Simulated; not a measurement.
# Y2As4Ag2, revPBE: a self-consistent calculation at fixed positions

Program: an electronic-structure code (development build), plane waves with its own PAW datasets. The cell is a known structure type with other elements put in, at an estimated volume, with no exact symmetry. It was generated, and needn't be a real material.

## Input

Lengths are in Å, energies in eV and positions fractional. Keys for the starting density, mixing and convergence are left out.

```yaml
crystal:
  lattice:
    - [3.96452311, 0.00362933, -0.00135155]
    - [0.00362933, 3.96579907, -0.00347714]
    - [-0.0034338, -0.00883799, 10.09170497]
  atoms:
    - { symbol: "Y", position: [0.242652, 0.301224, 0.244729] }
    - { symbol: "Y", position: [0.802644, 0.682582, 0.776608] }
    - { symbol: As, position: [0.846926, 0.249861, 0.994218] }
    - { symbol: As, position: [0.254664, 0.736996, 0.013333] }
    - { symbol: As, position: [0.801962, 0.763885, 0.339485] }
    - { symbol: As, position: [0.200233, 0.26115, 0.65713] }
    - { symbol: Ag, position: [0.696095, 0.256277, 0.505174] }
    - { symbol: Ag, position: [0.210165, 0.734485, 0.520728] }
kpoints:
  mp_grid: { grid: [5, 5, 2], shift: [0.0, 0.0, 0.0] }
magnetization:
  spin_polarized: false
scf:
  occupations: { method: fermi_dirac }
  lower_state_search: "off"
hamiltonian:
  pseudopotentials: { kind: paw }
  xc: revpbe
basis:
  ecutwfc: 420
```

## Result

- Free energy: -42344.2953 eV per cell, -5293.0369 eV per atom (its zero depends on the PAW datasets)
- Energy extrapolated to zero smearing: -42344.2697 eV per cell
- Valence electrons: 120
- k-points at the start of the run: 26
- Spin: not polarised

Electrons near each atom are the smooth valence density's integral over a sphere (radii in Å: Y 1.40, As 1.40, Ag 1.40). The spheres may overlap, only waves up to 11 Å⁻¹ are summed, and the values aren't ionic charges.

| Atom | Electrons |
|---|---|
| Y 1 | 8.91 |
| Y 2 | 8.98 |
| As 3 | 14.09 |
| As 4 | 14.06 |
| As 5 | 14.35 |
| As 6 | 14.59 |
| Ag 7 | 18.42 |
| Ag 8 | 18.53 |

Long-wave Fourier components of the smooth valence density, as its integral over the cell times exp(-iG·r), in electrons:

| h k l | d, Å | Re | Im |
|---|---|---|---|
| 0 0 1 | 10.092 | -21.2 | 1.97 |
| 0 0 2 | 5.046 | 30.8 | -4.52 |
| 0 1 0 | 3.966 | -7.87 | -0.35 |
| 1 0 0 | 3.965 | 15.1 | -2.87 |
| 0 1 -1 | 3.693 | -6.77 | 3.32 |
| 1 0 -1 | 3.691 | -1.97 | -2.92 |
| 1 0 1 | 3.689 | 9.69 | 1.48 |
| 0 1 1 | 3.689 | 7.64 | -1.15 |
| 0 0 3 | 3.364 | 12.9 | 6.43 |
| 0 1 -2 | 3.121 | 17.0 | -1.90 |
| 1 0 -2 | 3.118 | 24.3 | -1.95 |
| 1 0 2 | 3.116 | -25.0 | -0.90 |
| 0 1 2 | 3.115 | -14.6 | 0.81 |
| 1 1 0 | 2.806 | 12.6 | 5.06 |

This state isn't known to be the ground state.
